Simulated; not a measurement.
# Mn2Pd2, a composed functional: a self-consistent calculation at fixed positions

Program: an electronic-structure code (development build), plane waves with its own PAW datasets. The cell is a known structure type with other elements put in, at an estimated volume. It was generated, and needn't be a real material.

## Input

Lengths are in Å, energies in eV and positions fractional. Keys for the starting density, mixing and convergence are left out.

```yaml
crystal:
  lattice:
    - [2.861176, 0.0, 0.0]
    - [-1.430588, 2.477856, 0.0]
    - [-1.430588, 0.825952, 7.642381]
  atoms:
    - { symbol: Mn, position: [0.2092, 0.7908, 0.6276], spin: 4.5 }
    - { symbol: Mn, position: [0.7908, 0.2092, 0.3724], spin: 4.5 }
    - { symbol: Pd, position: [0.3917, 0.6083, 0.1751], spin: 1.0 }
    - { symbol: Pd, position: [0.6083, 0.3917, 0.8249], spin: 1.0 }
kpoints:
  mp_grid: { grid: [7, 7, 3], shift: [0, 0, 0] }
magnetization:
  spin_polarized: true
scf:
  occupations: { method: gaussian, width: 0.1955 }
hamiltonian:
  pseudopotentials: { kind: paw }
  xc:
    exchange: pbe
    correlation: pbe
    exx: { coeff: 0.269, omega: 0.123 }
basis:
  ecutwfc: 420
```

## Result

- Free energy: -21744.7116 eV per cell, -5436.1779 eV per atom (its zero depends on the PAW datasets)
- Energy extrapolated to zero smearing: -21744.7038 eV per cell
- Valence electrons: 66
- k-points at the start of the run: 44
- Spin: collinear
- Total spin moment of the cell: about 0.3 μB

Electrons near each atom are the smooth valence density's integral over a sphere (radii in Å: Mn 1.40, Pd 1.40). The spheres may overlap, only waves up to 11 Å⁻¹ are summed, and the values aren't ionic charges. The spin moments are the program's own, from other spheres that don't overlap.

| Atom | Electrons | Spin moment, μB |
|---|---|---|
| Mn 1 | 15.22 | -3.58 |
| Mn 2 | 15.21 | 3.75 |
| Pd 3 | 17.82 | 0.39 |
| Pd 4 | 17.82 | -0.39 |

Long-wave Fourier components of the smooth valence density, as its integral over the cell times exp(-iG·r), in electrons:

| h k l | d, Å | Re | Im |
|---|---|---|---|
| 0 0 1 | 7.642 | -4.32 | 0.01 |
| 0 0 2 | 3.821 | -17.0 | -0.02 |
| 0 0 3 | 2.547 | -6.13 | 0.02 |
| 0 1 0 | 2.463 | -10.5 | 0.00 |
| 1 0 0 | 2.463 | -10.5 | 0.00 |
| 1 -1 -1 | 2.463 | -10.5 | 0.00 |
| 0 1 1 | 2.422 | -11.5 | 0.01 |
| 1 0 -1 | 2.422 | -11.5 | -0.01 |
| 1 -1 0 | 2.422 | -11.5 | 0.01 |
| 0 1 -1 | 2.274 | -7.33 | 0.00 |
| 1 0 1 | 2.274 | -7.33 | 0.00 |
| 1 -1 -2 | 2.274 | -7.33 | 0.00 |
| 0 1 2 | 2.180 | 31.9 | -0.02 |
| 1 0 -2 | 2.180 | 31.9 | 0.02 |

This state isn't known to be the ground state.
